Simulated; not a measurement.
# Re8Sc4, r2SCAN: a self-consistent calculation at fixed positions

Program: an electronic-structure code (development build), plane waves with its own PAW datasets. The cell is strained, with displaced atoms. It was generated, and needn't be a real material.

## Input

Lengths are in Å, energies in eV and positions fractional. Keys for the starting density, mixing and convergence are left out.

```yaml
crystal:
  lattice:
    - [5.365263, 0.187952, -0.141755]
    - [-2.51986, 4.532061, 0.117921]
    - [-0.231068, 0.088546, 8.770369]
  atoms:
    - { symbol: Re, position: [0.996966, 0.994553, 0.990595] }
    - { symbol: Re, position: [0.007079, 0.988484, 0.507942] }
    - { symbol: Sc, position: [0.30895, 0.679524, 0.053958] }
    - { symbol: Sc, position: [0.683241, 0.341265, 0.567602] }
    - { symbol: Sc, position: [0.32579, 0.657829, 0.428482] }
    - { symbol: Sc, position: [0.669853, 0.332623, 0.922946] }
    - { symbol: Re, position: [0.830828, 0.637525, 0.269068] }
    - { symbol: Re, position: [0.197915, 0.833549, 0.75869] }
    - { symbol: Re, position: [0.334821, 0.169583, 0.280262] }
    - { symbol: Re, position: [0.15785, 0.341245, 0.743965] }
    - { symbol: Re, position: [0.805719, 0.163099, 0.255316] }
    - { symbol: Re, position: [0.663738, 0.813405, 0.746251] }
kpoints:
  mp_grid: { grid: [4, 4, 2], shift: [0.0, 0.5, 0.0] }
magnetization:
  spin_polarized: false
scf:
  occupations: { method: fermi_dirac, width: 0.0757 }
  lower_state_search: "off"
hamiltonian:
  pseudopotentials: { kind: paw }
  xc: r2scan
basis:
  ecutwfc: 500
```

## Result

- Free energy: -95611.5885 eV per cell, -7967.6324 eV per atom (its zero depends on the PAW datasets)
- Energy extrapolated to zero smearing: -95611.5106 eV per cell
- Valence electrons: 164
- k-points at the start of the run: 16
- Spin: not polarised

Electrons near each atom are the smooth valence density's integral over a sphere (radii in Å: Re 1.40, Sc 1.40). The spheres may overlap, only waves up to 11 Å⁻¹ are summed, and the values aren't ionic charges.

| Atom | Electrons |
|---|---|
| Re 1 | 13.63 |
| Re 2 | 13.82 |
| Sc 3 | 9.50 |
| Sc 4 | 9.58 |
| Sc 5 | 9.57 |
| Sc 6 | 9.50 |
| Re 7 | 13.81 |
| Re 8 | 13.93 |
| Re 9 | 13.75 |
| Re 10 | 13.85 |
| Re 11 | 13.81 |
| Re 12 | 13.80 |

Long-wave Fourier components of the smooth valence density, as its integral over the cell times exp(-iG·r), in electrons:

| h k l | d, Å | Re | Im |
|---|---|---|---|
| 0 0 1 | 8.759 | -4.70 | 2.97 |
| 1 0 0 | 4.778 | 16.6 | -0.28 |
| 0 1 0 | 4.617 | 14.0 | 1.25 |
| 1 -1 0 | 4.493 | 10.3 | -2.86 |
| 0 0 2 | 4.380 | -22.0 | 9.52 |
| 1 0 -1 | 4.260 | -8.21 | -1.45 |
| 1 0 1 | 4.132 | 9.15 | 0.32 |
| 0 1 1 | 4.123 | -8.09 | 2.65 |
| 1 -1 -1 | 4.092 | 7.09 | -0.23 |
| 0 1 -1 | 4.046 | 10.5 | 1.53 |
| 1 -1 1 | 3.909 | -13.1 | 4.15 |
| 1 0 -2 | 3.288 | 2.61 | -0.39 |
| 1 -1 -2 | 3.228 | -1.98 | -2.30 |
| 0 1 2 | 3.215 | 3.61 | 2.29 |

This state isn't known to be the ground state.
